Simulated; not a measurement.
# P2K4Be, PBE: a self-consistent calculation at fixed positions

Program: an electronic-structure code (development build), plane waves with its own PAW datasets. The cell is a crystal's, with a point defect. It was generated, and needn't be a real material.

## Input

Lengths are in Å, energies in eV and positions fractional. Keys for the starting density, mixing and convergence are left out.

```yaml
crystal:
  lattice:
    - [5.716514, 0.005729, 0.026491]
    - [-2.853295, 4.934395, 0.026836]
    - [0.036407, -3.222118, 8.528455]
  atoms:
    - { symbol: P, position: [0.100209, 0.18829, 0.254078] }
    - { symbol: K, position: [0.914222, 0.856123, 0.774366] }
    - { symbol: K, position: [0.38539, 0.770147, 0.124985] }
    - { symbol: P, position: [0.644289, 0.275087, 0.883468] }
    - { symbol: K, position: [0.201728, 0.4128, 0.609464] }
    - { symbol: K, position: [0.785365, 0.542711, 0.35941] }
    - { symbol: Be, position: [0.02112, 0.988442, 0.03613] }
kpoints:
  mp_grid: { grid: [4, 4, 2], shift: [0.5, 0.0, 0.5] }
magnetization:
  spin_polarized: false
scf:
  occupations: { method: fermi_dirac }
  lower_state_search: "off"
hamiltonian:
  pseudopotentials: { kind: paw }
  xc: pbe
basis:
  ecutwfc: 420
```

## Result

- Free energy: -7753.2868 eV per cell, -1107.6124 eV per atom (its zero depends on the PAW datasets)
- Energy extrapolated to zero smearing: -7753.2681 eV per cell
- Valence electrons: 48
- k-points at the start of the run: 16
- Spin: not polarised

Electrons near each atom are the smooth valence density's integral over a sphere (radii in Å: P 1.39, K 1.40, Be 1.31). The spheres may overlap, only waves up to 11 Å⁻¹ are summed, and the values aren't ionic charges.

| Atom | Electrons |
|---|---|
| P 1 | 4.51 |
| K 2 | 7.92 |
| K 3 | 7.83 |
| P 4 | 4.02 |
| K 5 | 7.84 |
| K 6 | 7.83 |
| Be 7 | 1.85 |

Long-wave Fourier components of the smooth valence density, as its integral over the cell times exp(-iG·r), in electrons:

| h k l | d, Å | Re | Im |
|---|---|---|---|
| 0 0 1 | 8.554 | 0.67 | -0.84 |
| 1 0 0 | 4.876 | 6.08 | -0.37 |
| 1 -1 0 | 4.854 | 4.96 | 0.98 |
| 0 1 -1 | 4.833 | 8.28 | 1.89 |
| 0 1 0 | 4.633 | -5.23 | 3.43 |
| 1 -1 1 | 4.612 | -5.02 | 5.43 |
| 1 0 -1 | 4.594 | -4.31 | -4.62 |
| 0 0 2 | 4.277 | -8.30 | -1.66 |
| 1 0 1 | 3.951 | -6.21 | 4.66 |
| 1 -1 -1 | 3.916 | -3.81 | -5.44 |
| 0 1 -2 | 3.882 | -6.64 | -1.85 |
| 0 1 1 | 3.587 | 10.8 | 7.22 |
| 1 -1 2 | 3.560 | 10.6 | 5.56 |
| 1 0 -2 | 3.535 | 11.2 | -7.10 |

This state isn't known to be the ground state.
